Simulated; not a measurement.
# La2Si4V2, a composed functional: a self-consistent calculation at fixed positions

Program: an electronic-structure code (development build), plane waves with its own PAW datasets. The cell is a known structure type with other elements put in, at an estimated volume. It was generated, and needn't be a real material.

## Input

Lengths are in Å, energies in eV and positions fractional. Keys for the starting density, mixing and convergence are left out.

```yaml
crystal:
  lattice:
    - [2.09898871, 3.63555305, 0.0]
    - [-2.09898871, 3.63555305, 0.0]
    - [0.0, 0.0, 11.4423919]
  atoms:
    - { symbol: La, position: [0.0, 0.0, 0.1867] }
    - { symbol: La, position: [0.0, 0.0, 0.8133] }
    - { symbol: Si, position: [0.3333, 0.3334, 0.9935] }
    - { symbol: Si, position: [0.6667, 0.6666, 0.0065] }
    - { symbol: Si, position: [0.3333, 0.3334, 0.3593] }
    - { symbol: Si, position: [0.6667, 0.6666, 0.6407] }
    - { symbol: V, position: [0.3333, 0.3334, 0.583] }
    - { symbol: V, position: [0.6667, 0.6666, 0.417] }
kpoints:
  mp_grid: { grid: [5, 5, 2], shift: [0.0, 0.0, 0.0] }
magnetization:
  spin_polarized: false
scf:
  occupations: { method: fermi_dirac, width: 0.0635 }
  lower_state_search: "off"
hamiltonian:
  pseudopotentials: { kind: paw }
  xc: { exchange: slater, correlation: pbe }
basis:
  ecutwfc: 420
```

## Result

- Free energy: -20075.7708 eV per cell, -2509.4714 eV per atom (its zero depends on the PAW datasets)
- Energy extrapolated to zero smearing: -20075.7314 eV per cell
- Valence electrons: 64
- k-points at the start of the run: 18
- Spin: not polarised

Electrons near each atom are the smooth valence density's integral over a sphere (radii in Å: La 1.40, Si 1.40, V 1.40). The spheres may overlap, only waves up to 11 Å⁻¹ are summed, and the values aren't ionic charges.

| Atom | Electrons |
|---|---|
| La 1 | 8.21 |
| La 2 | 8.21 |
| Si 3 | 3.40 |
| Si 4 | 3.40 |
| Si 5 | 3.45 |
| Si 6 | 3.45 |
| V 7 | 12.02 |
| V 8 | 12.02 |

Long-wave Fourier components of the smooth valence density, as its integral over the cell times exp(-iG·r), in electrons:

| h k l | d, Å | Re | Im |
|---|---|---|---|
| 0 0 1 | 11.442 | -11.2 | 0.00 |
| 0 0 2 | 5.721 | 4.59 | 0.00 |
| 0 0 3 | 3.814 | -3.91 | 0.00 |
| 0 1 0 | 3.636 | -2.13 | 0.00 |
| 1 1 0 | 3.636 | -2.12 | 0.00 |
| 1 0 0 | 3.636 | -2.12 | 0.00 |
| 0 1 1 | 3.465 | 17.1 | 0.00 |
| 0 1 -1 | 3.465 | 5.26 | 0.00 |
| 1 1 1 | 3.465 | 5.25 | 0.00 |
| 1 1 -1 | 3.465 | 17.1 | 0.00 |
| 1 0 1 | 3.465 | 17.1 | 0.00 |
| 1 0 -1 | 3.465 | 5.25 | 0.00 |
| 0 1 2 | 3.068 | -21.2 | 0.00 |
| 0 1 -2 | 3.068 | -0.36 | 0.00 |

This state isn't known to be the ground state.
